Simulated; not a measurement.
# O8Mn2W2, PBE +U: a self-consistent calculation at fixed positions

Program: an electronic-structure code (development build), plane waves with its own PAW datasets. The cell matches entry 8103833 of the Crystallography Open Database, at 1.047 times its volume per atom.

## Input

Lengths are in Å, energies in eV and positions fractional. Keys for the starting density, mixing and convergence are left out.

```yaml
crystal:
  lattice:
    - [4.89406368, 0.0, 0.0]
    - [0.0, 5.84850763, 0.0]
    - [0.07750288, 0.0, 5.0457695]
  atoms:
    - { symbol: O, position: [0.2528, 0.3776, 0.108], spin: 0.0 }
    - { symbol: O, position: [0.7472, 0.3776, 0.392], spin: 0.0 }
    - { symbol: O, position: [0.7472, 0.6224, 0.892], spin: 0.0 }
    - { symbol: O, position: [0.2528, 0.6224, 0.608], spin: 0.0 }
    - { symbol: O, position: [0.21, 0.0987, 0.5568], spin: 0.0 }
    - { symbol: O, position: [0.79, 0.0987, 0.9432], spin: 0.0 }
    - { symbol: O, position: [0.79, 0.9013, 0.4432], spin: 0.0 }
    - { symbol: O, position: [0.21, 0.9013, 0.0568], spin: 0.0 }
    - { symbol: Mn, position: [0.5, 0.6804, 0.25], spin: 4.5 }
    - { symbol: Mn, position: [0.5, 0.3196, 0.75], spin: -4.5 }
    - { symbol: W, position: [0.0, 0.1815, 0.25], spin: 1.0 }
    - { symbol: W, position: [0.0, 0.8185, 0.75], spin: -1.0 }
kpoints:
  mp_grid: { grid: [4, 3, 4], shift: [0.0, 0.5, 0.0] }
magnetization:
  spin_polarized: true
scf:
  occupations: { method: fermi_dirac, width: 0.0321 }
hamiltonian:
  pseudopotentials: { kind: paw }
  xc: pbe
  hubbard:
    projectors: all-electron-ortho-atomic
    sites: [{ species: Mn, l: d, u: 4.38, j: 0.62 }]
basis:
  ecutwfc: 420
```

## Result

- Free energy: -33109.2892 eV per cell, -2759.1074 eV per atom (its zero depends on the PAW datasets)
- Energy extrapolated to zero smearing: -33109.2892 eV per cell
- Valence electrons: 106
- k-points at the start of the run: 20
- Spin: collinear
- Total spin moment of the cell: about 0.0 μB

Electrons near each atom are the smooth valence density's integral over a sphere (radii in Å: O 0.95, Mn 1.40, W 1.40). The spheres may overlap, only waves up to 11 Å⁻¹ are summed, and the values aren't ionic charges. The spin moments are the program's own, from other spheres that don't overlap.

| Atom | Electrons | Spin moment, μB |
|---|---|---|
| O 1 | 5.75 | 0.00 |
| O 2 | 5.75 | 0.00 |
| O 3 | 5.75 | 0.00 |
| O 4 | 5.75 | 0.00 |
| O 5 | 5.76 | 0.00 |
| O 6 | 5.76 | 0.00 |
| O 7 | 5.76 | 0.00 |
| O 8 | 5.76 | 0.00 |
| Mn 9 | 13.97 | 4.22 |
| Mn 10 | 13.97 | -4.22 |
| W 11 | 13.34 | -0.01 |
| W 12 | 13.34 | 0.01 |

Long-wave Fourier components of the smooth valence density, as its integral over the cell times exp(-iG·r), in electrons:

| h k l | d, Å | Re | Im |
|---|---|---|---|
| 0 1 0 | 5.848 | 0.37 | 0.00 |
| 1 0 0 | 4.894 | 0.57 | 0.00 |
| 0 1 1 | 3.820 | 0.12 | 0.00 |
| 0 1 -1 | 3.820 | -0.12 | 0.00 |
| 1 1 0 | 3.753 | 21.2 | 0.00 |
| 1 -1 0 | 3.753 | 21.2 | 0.00 |
| 1 1 1 | 3.029 | -30.9 | 0.00 |
| 1 -1 1 | 3.029 | 30.9 | 0.00 |
| 1 1 -1 | 2.994 | 30.2 | 0.00 |
| 1 -1 -1 | 2.994 | -30.2 | 0.00 |
| 0 2 0 | 2.924 | -15.8 | 0.00 |
| 0 2 1 | 2.530 | -7.88 | 0.00 |
| 0 2 -1 | 2.530 | 7.88 | 0.00 |
| 0 0 2 | 2.523 | -14.7 | 0.00 |

This state isn't known to be the ground state.
